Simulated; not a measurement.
# Ge2I4Tm2Ga6, PBE: a self-consistent calculation at fixed positions

Program: an electronic-structure code (development build), plane waves with its own PAW datasets. The cell is a stack of two films. It was generated, and needn't be a real material.

## Input

Lengths are in Å, energies in eV and positions fractional. Keys for the starting density, mixing and convergence are left out.

```yaml
crystal:
  lattice:
    - [4.302672, -0.03214, 0.102702]
    - [1.036274, 3.888889, -0.047653]
    - [0.540997, -0.412477, 21.966028]
  atoms:
    - { symbol: Ge, position: [0.378972, 0.8407, 0.15323] }
    - { symbol: Ge, position: [0.429446, 0.818287, 0.421016] }
    - { symbol: I, position: [0.718387, 0.193951, 0.204731] }
    - { symbol: I, position: [0.756027, 0.184214, 0.48612] }
    - { symbol: I, position: [0.784668, 0.10934, 0.059206] }
    - { symbol: I, position: [0.824362, 0.273183, 0.338865] }
    - { symbol: Tm, position: [0.721553, 0.835351, 0.634826] }
    - { symbol: Tm, position: [0.714064, 0.769983, 0.84504] }
    - { symbol: Ga, position: [0.750679, 0.299166, 0.732919] }
    - { symbol: Ga, position: [0.725453, 0.282753, 0.934799] }
    - { symbol: Ga, position: [0.272784, 0.788706, 0.724258] }
    - { symbol: Ga, position: [0.258333, 0.815617, 0.952298] }
    - { symbol: Ga, position: [0.197878, 0.280398, 0.642183] }
    - { symbol: Ga, position: [0.237886, 0.280609, 0.846717] }
kpoints:
  mp_grid: { grid: [4, 5, 1], shift: [0.0, 0.0, 0.0] }
magnetization:
  spin_polarized: false
scf:
  occupations: { method: fermi_dirac, width: 0.0646 }
  lower_state_search: "off"
hamiltonian:
  pseudopotentials: { kind: paw }
  xc: pbe
basis:
  ecutwfc: 420
```

## Result

- Free energy: -87160.3112 eV per cell, -6225.7365 eV per atom (its zero depends on the PAW datasets)
- Energy extrapolated to zero smearing: -87160.1089 eV per cell
- Valence electrons: 220
- k-points at the start of the run: 11
- Spin: not polarised

Electrons near each atom are the smooth valence density's integral over a sphere (radii in Å: Ge 1.40, I 1.40, Tm 1.40, Ga 1.40). The spheres may overlap, only waves up to 11 Å⁻¹ are summed, and the values aren't ionic charges.

| Atom | Electrons |
|---|---|
| Ge 1 | 12.62 |
| Ge 2 | 12.47 |
| I 3 | 15.16 |
| I 4 | 15.11 |
| I 5 | 15.08 |
| I 6 | 15.09 |
| Tm 7 | 21.11 |
| Tm 8 | 21.10 |
| Ga 9 | 12.07 |
| Ga 10 | 12.05 |
| Ga 11 | 12.09 |
| Ga 12 | 11.89 |
| Ga 13 | 12.24 |
| Ga 14 | 12.10 |

Long-wave Fourier components of the smooth valence density, as its integral over the cell times exp(-iG·r), in electrons:

| h k l | d, Å | Re | Im |
|---|---|---|---|
| 0 0 1 | 21.936 | 8.15 | 35.1 |
| 0 0 2 | 10.968 | -13.4 | 4.06 |
| 0 0 3 | 7.312 | -0.87 | -1.68 |
| 0 0 4 | 5.484 | -32.8 | 33.5 |
| 0 0 5 | 4.387 | 0.63 | -22.9 |
| 1 0 0 | 4.161 | -18.6 | 51.7 |
| 1 0 1 | 4.131 | 4.15 | -2.12 |
| 1 0 -1 | 4.046 | -6.13 | -8.24 |
| 1 0 2 | 3.965 | -1.83 | 0.76 |
| 0 1 0 | 3.894 | 36.0 | -10.9 |
| 0 1 -1 | 3.859 | 24.2 | 11.3 |
| 1 0 -2 | 3.820 | 2.11 | 1.37 |
| 0 1 1 | 3.810 | -18.9 | -4.60 |
| 0 1 -2 | 3.714 | 7.83 | 15.7 |

This state isn't known to be the ground state.
